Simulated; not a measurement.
# Rh4Sr2, a composed functional: a self-consistent calculation at fixed positions

Program: an electronic-structure code (development build), plane waves with its own PAW datasets. The cell matches entry 1523824 of the Crystallography Open Database, at 1.042 times its volume per atom.

## Input

Lengths are in Å, energies in eV and positions fractional. Keys for the starting density, mixing and convergence are left out.

```yaml
crystal:
  lattice:
    - [0.0, 3.900564, 3.900564]
    - [3.900564, 0.0, 3.900564]
    - [3.900564, 3.900564, 0.0]
  atoms:
    - { symbol: Rh, position: [0.625, 0.625, 0.625] }
    - { symbol: Rh, position: [0.125, 0.625, 0.625] }
    - { symbol: Rh, position: [0.625, 0.625, 0.125] }
    - { symbol: Rh, position: [0.625, 0.125, 0.625] }
    - { symbol: Sr, position: [0.0, 0.0, 0.0] }
    - { symbol: Sr, position: [0.25, 0.25, 0.25] }
kpoints:
  mp_grid: { grid: [4, 4, 4], shift: [0.0, 0.0, 0.0] }
magnetization:
  spin_polarized: false
scf:
  occupations: { method: fermi_dirac }
  lower_state_search: "off"
hamiltonian:
  pseudopotentials: { kind: paw }
  xc: { exchange: r2scan, correlation: pbe }
basis:
  ecutwfc: 500
```

## Result

- Free energy: -32769.5586 eV per cell, -5461.5931 eV per atom (its zero depends on the PAW datasets)
- Energy extrapolated to zero smearing: -32769.4583 eV per cell
- Valence electrons: 88
- k-points at the start of the run: 8
- Spin: not polarised

Electrons near each atom are the smooth valence density's integral over a sphere (radii in Å: Rh 1.40, Sr 1.40). The spheres may overlap, only waves up to 11 Å⁻¹ are summed, and the values aren't ionic charges.

| Atom | Electrons |
|---|---|
| Rh 1 | 16.22 |
| Rh 2 | 16.22 |
| Rh 3 | 16.22 |
| Rh 4 | 16.22 |
| Sr 5 | 8.15 |
| Sr 6 | 8.15 |

Long-wave Fourier components of the smooth valence density, as its integral over the cell times exp(-iG·r), in electrons:

| h k l | d, Å | Re | Im |
|---|---|---|---|
| 0 0 1 | 4.504 | -12.7 | 12.7 |
| 0 1 0 | 4.504 | -12.7 | 12.7 |
| 1 0 0 | 4.504 | -12.7 | 12.7 |
| 1 1 1 | 4.504 | -12.7 | -12.7 |
| 1 2 1 | 2.758 | 8.12 | 0.00 |
| 2 1 1 | 2.758 | 8.12 | 0.00 |
| 0 1 -1 | 2.758 | 8.12 | 0.00 |
| 1 0 -1 | 2.758 | 8.12 | 0.00 |
| 1 1 2 | 2.758 | 8.12 | 0.00 |
| 1 -1 0 | 2.758 | 8.12 | 0.00 |
| 0 1 2 | 2.352 | 15.2 | 15.2 |
| 0 2 1 | 2.352 | 15.2 | 15.2 |
| 1 0 2 | 2.352 | 15.2 | 15.2 |
| 1 1 -1 | 2.352 | 15.2 | -15.2 |

This state isn't known to be the ground state.
